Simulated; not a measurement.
# Ta10Sb7Te, r2SCAN: a self-consistent calculation at fixed positions

Program: an electronic-structure code (development build), plane waves with its own PAW datasets. The cell is a crystal's, with a point defect. It was generated, and needn't be a real material.

## Input

Lengths are in Å, energies in eV and positions fractional. Keys for the starting density, mixing and convergence are left out.

```yaml
crystal:
  lattice:
    - [-0.108319, 0.097684, 6.998368]
    - [4.909345, -4.845242, 1.600786]
    - [4.906253, 4.890992, 1.74191]
  atoms:
    - { symbol: Ta, position: [0.004694, 0.987025, 0.003462] }
    - { symbol: Ta, position: [0.478255, 0.997811, 0.004669] }
    - { symbol: Ta, position: [0.319153, 0.07436, 0.694015] }
    - { symbol: Ta, position: [0.823076, 0.070655, 0.692693] }
    - { symbol: Ta, position: [0.155535, 0.307632, 0.057827] }
    - { symbol: Ta, position: [0.645944, 0.318102, 0.057985] }
    - { symbol: Ta, position: [0.178301, 0.936097, 0.33955] }
    - { symbol: Ta, position: [0.702552, 0.940674, 0.333242] }
    - { symbol: Ta, position: [0.338553, 0.707162, 0.930133] }
    - { symbol: Ta, position: [0.830719, 0.703317, 0.939543] }
    - { symbol: Sb, position: [0.357556, 0.238982, 0.35228] }
    - { symbol: Sb, position: [0.856537, 0.248158, 0.33777] }
    - { symbol: Sb, position: [0.013507, 0.639033, 0.252535] }
    - { symbol: Te, position: [0.537951, 0.639169, 0.241853] }
    - { symbol: Sb, position: [0.139647, 0.776308, 0.640105] }
    - { symbol: Sb, position: [0.648467, 0.755867, 0.659746] }
    - { symbol: Sb, position: [0.460451, 0.344951, 0.768538] }
    - { symbol: Sb, position: [0.969429, 0.358694, 0.758673] }
kpoints:
  mp_grid: { grid: [3, 3, 3], shift: [0.0, 0.5, 0.0] }
magnetization:
  spin_polarized: false
scf:
  occupations: { method: fermi_dirac }
  lower_state_search: "off"
hamiltonian:
  pseudopotentials: { kind: paw }
  xc: r2scan
basis:
  ecutwfc: 500
```

## Result

- Free energy: -151929.5114 eV per cell, -8440.5284 eV per atom (its zero depends on the PAW datasets)
- Energy extrapolated to zero smearing: -151929.3957 eV per cell
- Valence electrons: 251
- k-points at the start of the run: 14
- Spin: not polarised

Electrons near each atom are the smooth valence density's integral over a sphere (radii in Å: Ta 1.40, Sb 1.40, Te 1.40). The spheres may overlap, only waves up to 11 Å⁻¹ are summed, and the values aren't ionic charges.

| Atom | Electrons |
|---|---|
| Ta 1 | 11.61 |
| Ta 2 | 11.64 |
| Ta 3 | 11.67 |
| Ta 4 | 11.53 |
| Ta 5 | 11.60 |
| Ta 6 | 11.53 |
| Ta 7 | 11.61 |
| Ta 8 | 11.49 |
| Ta 9 | 11.59 |
| Ta 10 | 11.59 |
| Sb 11 | 13.56 |
| Sb 12 | 13.61 |
| Sb 13 | 13.50 |
| Te 14 | 14.47 |
| Sb 15 | 13.75 |
| Sb 16 | 13.64 |
| Sb 17 | 13.68 |
| Sb 18 | 13.55 |

Long-wave Fourier components of the smooth valence density, as its integral over the cell times exp(-iG·r), in electrons:

| h k l | d, Å | Re | Im |
|---|---|---|---|
| 0 0 1 | 6.929 | 17.1 | 0.83 |
| 0 1 0 | 6.929 | 19.1 | 0.09 |
| 1 0 0 | 6.658 | 1.11 | 0.48 |
| 1 0 1 | 5.489 | -0.47 | -1.28 |
| 1 1 0 | 5.356 | -1.50 | -2.73 |
| 0 1 1 | 4.933 | -12.0 | 2.40 |
| 0 1 -1 | 4.867 | -11.0 | -5.06 |
| 1 1 1 | 4.718 | -1.34 | -3.82 |
| 1 -1 0 | 4.389 | 5.28 | -5.90 |
| 1 0 -1 | 4.320 | -6.27 | 0.78 |
| 1 -1 1 | 3.981 | 0.55 | -0.38 |
| 1 1 -1 | 3.879 | -0.67 | -1.01 |
| 1 -1 -1 | 3.484 | 1.59 | 0.49 |
| 0 0 2 | 3.465 | -34.5 | 6.06 |

This state isn't known to be the ground state.
